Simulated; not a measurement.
# Zr4F24Cs8, PBE: a self-consistent calculation at fixed positions

Program: an electronic-structure code (development build), plane waves with its own PAW datasets. The cell is disordered. It was generated, and needn't be a real material.

## Input

Lengths are in Å, energies in eV and positions fractional. Keys for the starting density, mixing and convergence are left out.

```yaml
crystal:
  lattice:
    - [9.960916, 1.924029, -2.388065]
    - [0.160885, 7.95576, 1.960731]
    - [2.068366, -2.147468, 9.096028]
  atoms:
    - { symbol: Zr, position: [0.007331, 0.402772, 0.440142] }
    - { symbol: Zr, position: [0.485115, 0.325829, 0.108538] }
    - { symbol: Zr, position: [0.081872, 0.71484, 0.010205] }
    - { symbol: Zr, position: [0.770195, 0.792823, 0.929648] }
    - { symbol: F, position: [0.23394, 0.392413, 0.078025] }
    - { symbol: F, position: [0.929847, 0.607795, 0.245874] }
    - { symbol: F, position: [0.826437, 0.122264, 0.212941] }
    - { symbol: F, position: [0.324998, 0.648043, 0.001005] }
    - { symbol: F, position: [0.164969, 0.904208, 0.842551] }
    - { symbol: F, position: [0.058884, 0.1259, 0.684528] }
    - { symbol: F, position: [0.601626, 0.036798, 0.427301] }
    - { symbol: F, position: [0.762047, 0.962268, 0.467516] }
    - { symbol: F, position: [0.82575, 0.76516, 0.534673] }
    - { symbol: F, position: [0.218638, 0.172466, 0.407754] }
    - { symbol: F, position: [0.092297, 0.536987, 0.228969] }
    - { symbol: F, position: [0.742138, 0.631337, 0.627794] }
    - { symbol: F, position: [0.092343, 0.680428, 0.612758] }
    - { symbol: F, position: [0.607809, 0.377439, 0.333444] }
    - { symbol: F, position: [0.947201, 0.963103, 0.89592] }
    - { symbol: F, position: [0.706458, 0.176964, 0.083772] }
    - { symbol: F, position: [0.608291, 0.596203, 0.941054] }
    - { symbol: F, position: [0.648924, 0.382692, 0.950377] }
    - { symbol: F, position: [0.515597, 0.231654, 0.400115] }
    - { symbol: F, position: [0.441771, 0.277387, 0.604003] }
    - { symbol: F, position: [0.07901, 0.072507, 0.920823] }
    - { symbol: F, position: [0.507294, 0.084034, 0.907745] }
    - { symbol: F, position: [0.84446, 0.213761, 0.376037] }
    - { symbol: F, position: [0.143147, 0.282892, 0.242629] }
    - { symbol: Cs, position: [0.426532, 0.802882, 0.742837] }
    - { symbol: Cs, position: [0.658992, 0.722084, 0.282837] }
    - { symbol: Cs, position: [0.333945, 0.539593, 0.398402] }
    - { symbol: Cs, position: [0.020331, 0.898412, 0.36979] }
    - { symbol: Cs, position: [0.313037, 0.978989, 0.125373] }
    - { symbol: Cs, position: [0.216315, 0.38386, 0.771132] }
    - { symbol: Cs, position: [0.922769, 0.358066, 0.035306] }
    - { symbol: Cs, position: [0.726037, 0.173549, 0.70714] }
kpoints:
  mp_grid: { grid: [2, 3, 2], shift: [0.5, 0.5, 0.5] }
magnetization:
  spin_polarized: false
scf:
  occupations: { method: fermi_dirac, width: 0.0144 }
  lower_state_search: "off"
hamiltonian:
  pseudopotentials: { kind: paw }
  xc: pbe
total_charge: 1
basis:
  ecutwfc: 420
```

## Result

- Free energy: -81484.9709 eV per cell, -2263.4714 eV per atom (its zero depends on the PAW datasets)
- Energy extrapolated to zero smearing: -81484.9463 eV per cell
- Valence electrons: 287
- k-points at the start of the run: 6
- Spin: not polarised

Electrons near each atom are the smooth valence density's integral over a sphere (radii in Å: Zr 1.40, F 0.96, Cs 1.40). The spheres may overlap, only waves up to 11 Å⁻¹ are summed, and the values aren't ionic charges.

| Atom | Electrons |
|---|---|
| Zr 1 | 9.34 |
| Zr 2 | 9.39 |
| Zr 3 | 9.52 |
| Zr 4 | 9.59 |
| F 5 | 6.60 |
| F 6 | 6.68 |
| F 7 | 6.57 |
| F 8 | 6.62 |
| F 9 | 6.57 |
| F 10 | 6.55 |
| F 11 | 6.53 |
| F 12 | 6.55 |
| F 13 | 6.54 |
| F 14 | 6.56 |
| F 15 | 6.69 |
| F 16 | 6.55 |
| F 17 | 6.58 |
| F 18 | 6.59 |
| F 19 | 6.61 |
| F 20 | 6.58 |
| F 21 | 6.62 |
| F 22 | 6.62 |
| F 23 | 6.53 |
| F 24 | 6.59 |
| F 25 | 6.61 |
| F 26 | 6.59 |
| F 27 | 6.55 |
| F 28 | 6.59 |
| Cs 29 | 6.68 |
| Cs 30 | 6.68 |
| Cs 31 | 6.68 |
| Cs 32 | 6.69 |
| Cs 33 | 6.68 |
| Cs 34 | 6.68 |
| Cs 35 | 6.70 |
| Cs 36 | 6.67 |

Long-wave Fourier components of the smooth valence density, as its integral over the cell times exp(-iG·r), in electrons:

| h k l | d, Å | Re | Im |
|---|---|---|---|
| 1 0 0 | 10.299 | 19.5 | 11.4 |
| 0 0 1 | 9.557 | 15.7 | -22.6 |
| 0 1 0 | 8.109 | -2.67 | -21.0 |
| 1 0 -1 | 7.207 | -8.24 | -8.15 |
| 1 1 0 | 6.871 | 1.61 | 34.2 |
| 1 0 1 | 6.820 | 1.09 | -16.7 |
| 0 1 1 | 6.250 | -28.1 | 29.9 |
| 0 1 -1 | 6.118 | 21.3 | -10.7 |
| 1 -1 0 | 5.967 | 9.06 | -5.14 |
| 1 1 -1 | 5.628 | 10.9 | -19.1 |
| 1 1 1 | 5.530 | 38.4 | 0.77 |
| 1 -1 -1 | 5.174 | -9.11 | -24.1 |
| 2 0 0 | 5.150 | -0.38 | -29.1 |
| 1 -1 1 | 4.956 | 4.56 | 7.12 |

This state isn't known to be the ground state.
